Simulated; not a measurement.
# Zr2Ti2As2, PBE: a self-consistent calculation at fixed positions

Program: an electronic-structure code (development build), plane waves with its own PAW datasets. The cell is strained, with displaced atoms. It was generated, and needn't be a real material.

## Input

Lengths are in Å, energies in eV and positions fractional. Keys for the starting density, mixing and convergence are left out.

```yaml
crystal:
  lattice:
    - [0.056273, 3.751459, 0.120363]
    - [3.908296, 0.056273, -0.16051]
    - [2.295492, 1.668998, -7.448284]
  atoms:
    - { symbol: Zr, position: [0.348011, 0.357603, 0.33486] }
    - { symbol: Zr, position: [0.621668, 0.576774, 0.630318] }
    - { symbol: Ti, position: [0.505842, 0.093087, 0.96346] }
    - { symbol: Ti, position: [0.994114, 0.542023, 0.018259] }
    - { symbol: As, position: [0.120024, 0.189406, 0.731144] }
    - { symbol: As, position: [0.845855, 0.93968, 0.237314] }
kpoints:
  mp_grid: { grid: [5, 5, 3], shift: [0.0, 0.5, 0.0] }
magnetization:
  spin_polarized: false
scf:
  occupations: { method: fermi_dirac }
  lower_state_search: "off"
hamiltonian:
  pseudopotentials: { kind: paw }
  xc: pbe
basis:
  ecutwfc: 420
```

## Result

- Free energy: -23082.2123 eV per cell, -3847.0354 eV per atom (its zero depends on the PAW datasets)
- Energy extrapolated to zero smearing: -23082.1306 eV per cell
- Valence electrons: 78
- k-points at the start of the run: 38
- Spin: not polarised

Electrons near each atom are the smooth valence density's integral over a sphere (radii in Å: Zr 1.40, Ti 1.40, As 1.40). The spheres may overlap, only waves up to 11 Å⁻¹ are summed, and the values aren't ionic charges.

| Atom | Electrons |
|---|---|
| Zr 1 | 10.08 |
| Zr 2 | 10.38 |
| Ti 3 | 11.24 |
| Ti 4 | 11.14 |
| As 5 | 14.70 |
| As 6 | 14.49 |

Long-wave Fourier components of the smooth valence density, as its integral over the cell times exp(-iG·r), in electrons:

| h k l | d, Å | Re | Im |
|---|---|---|---|
| 0 0 1 | 7.397 | 8.45 | -0.18 |
| 0 1 1 | 3.849 | 14.7 | -4.89 |
| 0 0 2 | 3.699 | -10.4 | -3.59 |
| 0 1 0 | 3.692 | 2.39 | -11.2 |
| 1 0 0 | 3.688 | 5.00 | 1.34 |
| 1 0 1 | 3.575 | 13.4 | 0.48 |
| 0 1 2 | 3.191 | -4.69 | 10.4 |
| 1 0 -1 | 3.081 | -3.55 | 2.82 |
| 0 1 -1 | 2.939 | -3.68 | 3.90 |
| 1 0 2 | 2.892 | -2.52 | -5.13 |
| 1 1 1 | 2.746 | 13.5 | 4.46 |
| 1 -1 0 | 2.656 | 14.1 | 2.55 |
| 1 -1 -1 | 2.587 | -20.5 | -3.80 |
| 1 1 2 | 2.584 | -19.5 | -0.88 |

This state isn't known to be the ground state.
